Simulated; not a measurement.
# Cu4Ge4Er3, revPBE: a self-consistent calculation at fixed positions

Program: an electronic-structure code (development build), plane waves with its own PAW datasets. The cell is a slab in vacuum. It was generated, and needn't be a real material.

## Input

Lengths are in Å, energies in eV and positions fractional. Keys for the starting density, mixing and convergence are left out.

```yaml
crystal:
  lattice:
    - [7.43815, 0.0, 0.0]
    - [-1.677799, -7.643723, 0.0]
    - [0.0, 0.0, 19.55951486]
  atoms:
    - { symbol: Cu, position: [0.109381, 0.634609, 0.43457111] }
    - { symbol: Cu, position: [0.817525, 0.307675, 0.44510758] }
    - { symbol: Cu, position: [0.371599, 0.562961, 0.49691279] }
    - { symbol: Cu, position: [0.255746, 0.200955, 0.54648371] }
    - { symbol: Ge, position: [0.540513, 0.824004, 0.56542889] }
    - { symbol: Ge, position: [0.102209, 0.94666, 0.46874835] }
    - { symbol: Ge, position: [0.55191, 0.326832, 0.50211504] }
    - { symbol: Ge, position: [0.063646, 0.437675, 0.53024438] }
    - { symbol: Er, position: [0.461752, 0.971909, 0.44005423] }
    - { symbol: Er, position: [0.858681, 0.089982, 0.55988402] }
    - { symbol: Er, position: [0.763068, 0.670611, 0.47916314] }
kpoints:
  mp_grid: { grid: [3, 3, 1], shift: [0.5, 0.0, 0.0] }
magnetization:
  spin_polarized: false
scf:
  occupations: { method: fermi_dirac, width: 0.0274 }
  lower_state_search: "off"
hamiltonian:
  pseudopotentials: { kind: paw }
  xc: revpbe
efield:
  axis: 3
  dipole_correction: true
basis:
  ecutwfc: 420
```

## Result

- Free energy: -79990.3041 eV per cell, -7271.8458 eV per atom (its zero depends on the PAW datasets)
- Energy extrapolated to zero smearing: -79990.1744 eV per cell
- Valence electrons: 198
- k-points at the start of the run: 5
- Spin: not polarised

Electrons near each atom are the smooth valence density's integral over a sphere (radii in Å: Cu 1.40, Ge 1.40, Er 1.40). The spheres may overlap, only waves up to 11 Å⁻¹ are summed, and the values aren't ionic charges.

| Atom | Electrons |
|---|---|
| Cu 1 | 18.45 |
| Cu 2 | 18.44 |
| Cu 3 | 18.57 |
| Cu 4 | 18.40 |
| Ge 5 | 12.84 |
| Ge 6 | 12.89 |
| Ge 7 | 13.01 |
| Ge 8 | 12.95 |
| Er 9 | 20.03 |
| Er 10 | 20.00 |
| Er 11 | 20.03 |

Long-wave Fourier components of the smooth valence density, as its integral over the cell times exp(-iG·r), in electrons:

| h k l | d, Å | Re | Im |
|---|---|---|---|
| 0 0 1 | 19.559 | -188 | -6.02 |
| 0 0 2 | 9.780 | 159 | 11.1 |
| 0 1 0 | 7.644 | -2.41 | -3.73 |
| 1 0 0 | 7.265 | 0.54 | -0.81 |
| 0 1 1 | 7.119 | 13.6 | 10.4 |
| 0 1 -1 | 7.119 | -5.13 | -2.83 |
| 1 0 1 | 6.811 | -0.90 | -0.64 |
| 1 0 -1 | 6.811 | 0.74 | 2.75 |
| 0 0 3 | 6.520 | -118 | -14.7 |
| 0 1 2 | 6.022 | -27.0 | -15.5 |
| 0 1 -2 | 6.022 | 8.38 | 7.99 |
| 1 -1 0 | 5.940 | -15.3 | 14.4 |
| 1 0 2 | 5.832 | -0.64 | 1.13 |
| 1 0 -2 | 5.832 | -1.92 | -4.56 |

This state isn't known to be the ground state.
